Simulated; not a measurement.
# CrF6Mg, r2SCAN: a self-consistent calculation at fixed positions

Program: an electronic-structure code (development build), plane waves with its own PAW datasets. The cell matches entry 1525281 of the Crystallography Open Database, at 0.987 times its volume per atom.

## Input

Lengths are in Å, energies in eV and positions fractional. Keys for the starting density, mixing and convergence are left out.

```yaml
crystal:
  lattice:
    - [2.53409621, 1.46306599, 4.3613732]
    - [-2.53409621, 1.46306599, 4.3613732]
    - [0.0, -2.92612203, 4.3613732]
  atoms:
    - { symbol: Cr, position: [0.0, 0.0, 0.0] }
    - { symbol: F, position: [0.245, 0.655, 0.86] }
    - { symbol: F, position: [0.86, 0.245, 0.655] }
    - { symbol: F, position: [0.655, 0.86, 0.245] }
    - { symbol: F, position: [0.755, 0.345, 0.14] }
    - { symbol: F, position: [0.14, 0.755, 0.345] }
    - { symbol: F, position: [0.345, 0.14, 0.755] }
    - { symbol: Mg, position: [0.5, 0.5, 0.5] }
kpoints:
  mp_grid: { grid: [4, 4, 4], shift: [0.0, 0.0, 0.0] }
magnetization:
  spin_polarized: true
scf:
  occupations: { method: gaussian, width: 0.0119 }
hamiltonian:
  pseudopotentials: { kind: paw }
  xc: r2scan
basis:
  ecutwfc: 500
```

## Result

- Free energy: -10175.5391 eV per cell, -1271.9424 eV per atom (its zero depends on the PAW datasets)
- Energy extrapolated to zero smearing: -10175.5391 eV per cell
- Valence electrons: 66
- k-points at the start of the run: 14
- Spin: collinear
- Total spin moment of the cell: about 2.0 μB

Electrons near each atom are the smooth valence density's integral over a sphere (radii in Å: Cr 1.40, F 0.96, Mg 1.40). The spheres may overlap, only waves up to 11 Å⁻¹ are summed, and the values aren't ionic charges. The spin moments are the program's own, from other spheres that don't overlap.

| Atom | Electrons | Spin moment, μB |
|---|---|---|
| Cr 1 | 14.86 | 1.65 |
| F 2 | 6.77 | 0.01 |
| F 3 | 6.77 | 0.01 |
| F 4 | 6.77 | 0.01 |
| F 5 | 6.77 | 0.01 |
| F 6 | 6.77 | 0.01 |
| F 7 | 6.77 | 0.01 |
| Mg 8 | 10.07 | 0.00 |

Long-wave Fourier components of the smooth valence density, as its integral over the cell times exp(-iG·r), in electrons:

| h k l | d, Å | Re | Im |
|---|---|---|---|
| 1 1 1 | 4.361 | 5.24 | 0.00 |
| 0 0 1 | 4.161 | 4.07 | 0.00 |
| 0 1 0 | 4.161 | 4.07 | 0.00 |
| 1 0 0 | 4.161 | 4.07 | 0.00 |
| 0 1 1 | 3.645 | 24.8 | 0.00 |
| 1 0 1 | 3.645 | 24.8 | 0.00 |
| 1 1 0 | 3.645 | 24.8 | 0.00 |
| 1 1 2 | 2.623 | 8.98 | 0.00 |
| 1 2 1 | 2.623 | 8.98 | 0.00 |
| 2 1 1 | 2.623 | 8.98 | 0.00 |
| 0 1 -1 | 2.534 | 1.61 | 0.00 |
| 1 0 -1 | 2.534 | 1.61 | 0.00 |
| 1 -1 0 | 2.534 | 1.61 | 0.00 |
| 1 2 2 | 2.248 | 0.88 | 0.00 |

This state isn't known to be the ground state.
